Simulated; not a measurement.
# Ba2YO6Re, r2SCAN: a self-consistent calculation at fixed positions

Program: an electronic-structure code (development build), plane waves with its own PAW datasets. The cell is strained, with displaced atoms. It was generated, and needn't be a real material.

## Input

Lengths are in Å, energies in eV and positions fractional. Keys for the starting density, mixing and convergence are left out.

```yaml
crystal:
  lattice:
    - [-0.061781, 4.17135, 4.192075]
    - [4.097933, 0.027022, 4.103273]
    - [4.147719, 4.132334, -0.022764]
  atoms:
    - { symbol: Ba, position: [0.258202, 0.253134, 0.25399] }
    - { symbol: Ba, position: [0.75576, 0.760359, 0.738793] }
    - { symbol: "Y", position: [0.487294, 0.500339, 0.516533] }
    - { symbol: O, position: [0.73881, 0.261906, 0.241842] }
    - { symbol: O, position: [0.244835, 0.734687, 0.266248] }
    - { symbol: O, position: [0.264875, 0.739384, 0.759781] }
    - { symbol: O, position: [0.730642, 0.267655, 0.743244] }
    - { symbol: O, position: [0.252177, 0.241955, 0.743486] }
    - { symbol: O, position: [0.749803, 0.760368, 0.253927] }
    - { symbol: Re, position: [0.999781, 0.993236, 0.003615] }
kpoints:
  mp_grid: { grid: [4, 4, 4], shift: [0.0, 0.0, 0.5] }
magnetization:
  spin_polarized: false
scf:
  occupations: { method: fermi_dirac }
  lower_state_search: "off"
hamiltonian:
  pseudopotentials: { kind: paw }
  xc: r2scan
basis:
  ecutwfc: 500
```

## Result

- Free energy: -30091.4403 eV per cell, -3009.1440 eV per atom (its zero depends on the PAW datasets)
- Energy extrapolated to zero smearing: -30091.3431 eV per cell
- Valence electrons: 82
- k-points at the start of the run: 32
- Spin: not polarised

Electrons near each atom are the smooth valence density's integral over a sphere (radii in Å: Ba 1.40, Y 1.40, O 0.95, Re 1.40). The spheres may overlap, only waves up to 11 Å⁻¹ are summed, and the values aren't ionic charges.

| Atom | Electrons |
|---|---|
| Ba 1 | 7.38 |
| Ba 2 | 7.37 |
| Y 3 | 9.96 |
| O 4 | 5.70 |
| O 5 | 5.73 |
| O 6 | 5.76 |
| O 7 | 5.75 |
| O 8 | 5.74 |
| O 9 | 5.72 |
| Re 10 | 13.60 |

Long-wave Fourier components of the smooth valence density, as its integral over the cell times exp(-iG·r), in electrons:

| h k l | d, Å | Re | Im |
|---|---|---|---|
| 1 0 0 | 4.865 | 1.91 | -0.62 |
| 0 0 1 | 4.804 | 2.34 | 0.57 |
| 1 1 1 | 4.770 | 5.34 | 0.37 |
| 0 1 0 | 4.729 | 2.40 | 0.44 |
| 1 1 0 | 4.157 | 17.4 | 2.68 |
| 0 1 1 | 4.153 | 17.2 | -0.62 |
| 1 0 1 | 4.138 | 17.2 | -0.82 |
| 1 0 -1 | 2.978 | 10.9 | 1.89 |
| 2 1 1 | 2.956 | 10.8 | -1.49 |
| 1 -1 0 | 2.935 | 10.8 | -0.58 |
| 1 1 2 | 2.927 | 10.5 | -0.79 |
| 0 1 -1 | 2.910 | 10.5 | 0.57 |
| 1 2 1 | 2.900 | 10.4 | 0.29 |
| 2 1 0 | 2.536 | 1.32 | -0.32 |

This state isn't known to be the ground state.
